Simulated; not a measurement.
# In5Co3Cs3, r2SCAN: a self-consistent calculation at fixed positions

Program: an electronic-structure code (development build), plane waves with its own PAW datasets. The cell is a stack of two films. It was generated, and needn't be a real material.

## Input

Lengths are in Å, energies in eV and positions fractional. Keys for the starting density, mixing and convergence are left out.

```yaml
crystal:
  lattice:
    - [3.908062, -0.084238, -0.000209]
    - [-0.64747, -3.703127, 0.055534]
    - [-0.00151, -0.416039, 28.547951]
  atoms:
    - { symbol: In, position: [0.876395, 0.430235, 0.060188] }
    - { symbol: In, position: [0.413955, 0.891086, 0.169531] }
    - { symbol: In, position: [0.832355, 0.47604, 0.294605] }
    - { symbol: In, position: [0.321296, 0.003459, 0.407313] }
    - { symbol: In, position: [0.807654, 0.443708, 0.526146] }
    - { symbol: Co, position: [0.469493, 0.826828, 0.624519] }
    - { symbol: Co, position: [0.490565, 0.707525, 0.760218] }
    - { symbol: Co, position: [0.465086, 0.706558, 0.887401] }
    - { symbol: Cs, position: [0.927358, 0.251981, 0.692105] }
    - { symbol: Cs, position: [0.912003, 0.231745, 0.826893] }
    - { symbol: Cs, position: [0.920352, 0.252991, 0.961483] }
kpoints:
  mp_grid: { grid: [5, 5, 1], shift: [0.5, 0.0, 0.5] }
magnetization:
  spin_polarized: false
scf:
  occupations: { method: fermi_dirac }
  lower_state_search: "off"
hamiltonian:
  pseudopotentials: { kind: paw }
  xc: r2scan
basis:
  ecutwfc: 500
```

## Result

- Free energy: -60494.4127 eV per cell, -5499.4921 eV per atom (its zero depends on the PAW datasets)
- Energy extrapolated to zero smearing: -60494.0618 eV per cell
- Valence electrons: 143
- k-points at the start of the run: 13
- Spin: not polarised

Electrons near each atom are the smooth valence density's integral over a sphere (radii in Å: In 1.40, Co 1.39, Cs 1.40). The spheres may overlap, only waves up to 11 Å⁻¹ are summed, and the values aren't ionic charges.

| Atom | Electrons |
|---|---|
| In 1 | 11.30 |
| In 2 | 11.20 |
| In 3 | 11.20 |
| In 4 | 11.20 |
| In 5 | 11.18 |
| Co 6 | 15.94 |
| Co 7 | 16.13 |
| Co 8 | 16.18 |
| Cs 9 | 6.73 |
| Cs 10 | 6.77 |
| Cs 11 | 6.75 |

Long-wave Fourier components of the smooth valence density, as its integral over the cell times exp(-iG·r), in electrons:

| h k l | d, Å | Re | Im |
|---|---|---|---|
| 0 0 1 | 28.539 | 2.68 | 24.7 |
| 0 0 2 | 14.269 | -8.88 | 2.11 |
| 0 0 3 | 9.513 | -1.75 | 1.76 |
| 0 0 4 | 7.135 | -11.7 | -3.32 |
| 0 0 5 | 5.708 | -2.76 | -0.28 |
| 0 0 6 | 4.756 | -11.1 | -1.36 |
| 0 0 7 | 4.077 | -3.84 | -24.7 |
| 1 0 0 | 3.864 | -27.4 | 9.69 |
| 1 0 1 | 3.832 | 3.93 | -20.0 |
| 1 0 -1 | 3.827 | 3.27 | 23.7 |
| 1 0 2 | 3.734 | 21.6 | 5.09 |
| 1 0 -2 | 3.725 | 11.1 | 4.15 |
| 0 1 0 | 3.715 | -9.95 | 23.7 |
| 0 1 1 | 3.698 | -27.8 | -1.47 |

This state isn't known to be the ground state.
